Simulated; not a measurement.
# S4Si4Zr4, PBE: a self-consistent calculation at fixed positions

Program: an electronic-structure code (development build), plane waves with its own PAW datasets. The cell is disordered. It was generated, and needn't be a real material.

## Input

Lengths are in Å, energies in eV and positions fractional. Keys for the starting density, mixing and convergence are left out.

```yaml
crystal:
  lattice:
    - [5.994031, 0.248868, 0.840793]
    - [0.259512, 5.367939, -0.331296]
    - [0.437663, -0.121917, 6.489331]
  atoms:
    - { symbol: S, position: [0.037503, 0.363175, 0.688174] }
    - { symbol: S, position: [0.364805, 0.593226, 0.134805] }
    - { symbol: S, position: [0.059611, 0.543317, 0.003729] }
    - { symbol: S, position: [0.881764, 0.198822, 0.983545] }
    - { symbol: Si, position: [0.608373, 0.392146, 0.846687] }
    - { symbol: Si, position: [0.72207, 0.751765, 0.167157] }
    - { symbol: Si, position: [0.314995, 0.066129, 0.513014] }
    - { symbol: Si, position: [0.229528, 0.818996, 0.78917] }
    - { symbol: Zr, position: [0.505038, 0.505548, 0.482746] }
    - { symbol: Zr, position: [0.91667, 0.106364, 0.368535] }
    - { symbol: Zr, position: [0.794286, 0.809219, 0.749236] }
    - { symbol: Zr, position: [0.39286, 0.076745, 0.089504] }
kpoints:
  mp_grid: { grid: [3, 4, 3], shift: [0.5, 0.0, 0.0] }
magnetization:
  spin_polarized: false
scf:
  occupations: { method: fermi_dirac }
  lower_state_search: "off"
hamiltonian:
  pseudopotentials: { kind: paw }
  xc: pbe
basis:
  ecutwfc: 420
```

## Result

- Free energy: -22883.2961 eV per cell, -1906.9413 eV per atom (its zero depends on the PAW datasets)
- Energy extrapolated to zero smearing: -22883.1496 eV per cell
- Valence electrons: 88
- k-points at the start of the run: 19
- Spin: not polarised

Electrons near each atom are the smooth valence density's integral over a sphere (radii in Å: S 1.32, Si 1.40, Zr 1.40). The spheres may overlap, only waves up to 11 Å⁻¹ are summed, and the values aren't ionic charges.

| Atom | Electrons |
|---|---|
| S 1 | 5.74 |
| S 2 | 5.68 |
| S 3 | 5.85 |
| S 4 | 5.75 |
| Si 5 | 3.78 |
| Si 6 | 3.66 |
| Si 7 | 3.58 |
| Si 8 | 3.71 |
| Zr 9 | 10.19 |
| Zr 10 | 10.13 |
| Zr 11 | 10.23 |
| Zr 12 | 10.23 |

Long-wave Fourier components of the smooth valence density, as its integral over the cell times exp(-iG·r), in electrons:

| h k l | d, Å | Re | Im |
|---|---|---|---|
| 0 0 1 | 6.339 | 3.86 | 0.58 |
| 1 0 0 | 5.902 | -0.35 | 4.36 |
| 0 1 0 | 5.343 | 1.47 | -2.71 |
| 1 0 1 | 4.863 | -5.40 | 2.11 |
| 0 1 -1 | 4.292 | 11.1 | 6.41 |
| 1 1 0 | 4.170 | 3.08 | -1.62 |
| 1 0 -1 | 3.925 | 6.90 | -10.1 |
| 0 1 1 | 3.905 | -3.52 | -3.14 |
| 1 -1 0 | 3.780 | 9.19 | 6.72 |
| 1 1 1 | 3.610 | -15.5 | -5.66 |
| 1 -1 1 | 3.583 | -11.7 | -3.25 |
| 1 1 -1 | 3.369 | -9.35 | 10.2 |
| 0 0 2 | 3.170 | 4.19 | -1.81 |
| 1 0 2 | 3.077 | -16.1 | 1.06 |

This state isn't known to be the ground state.
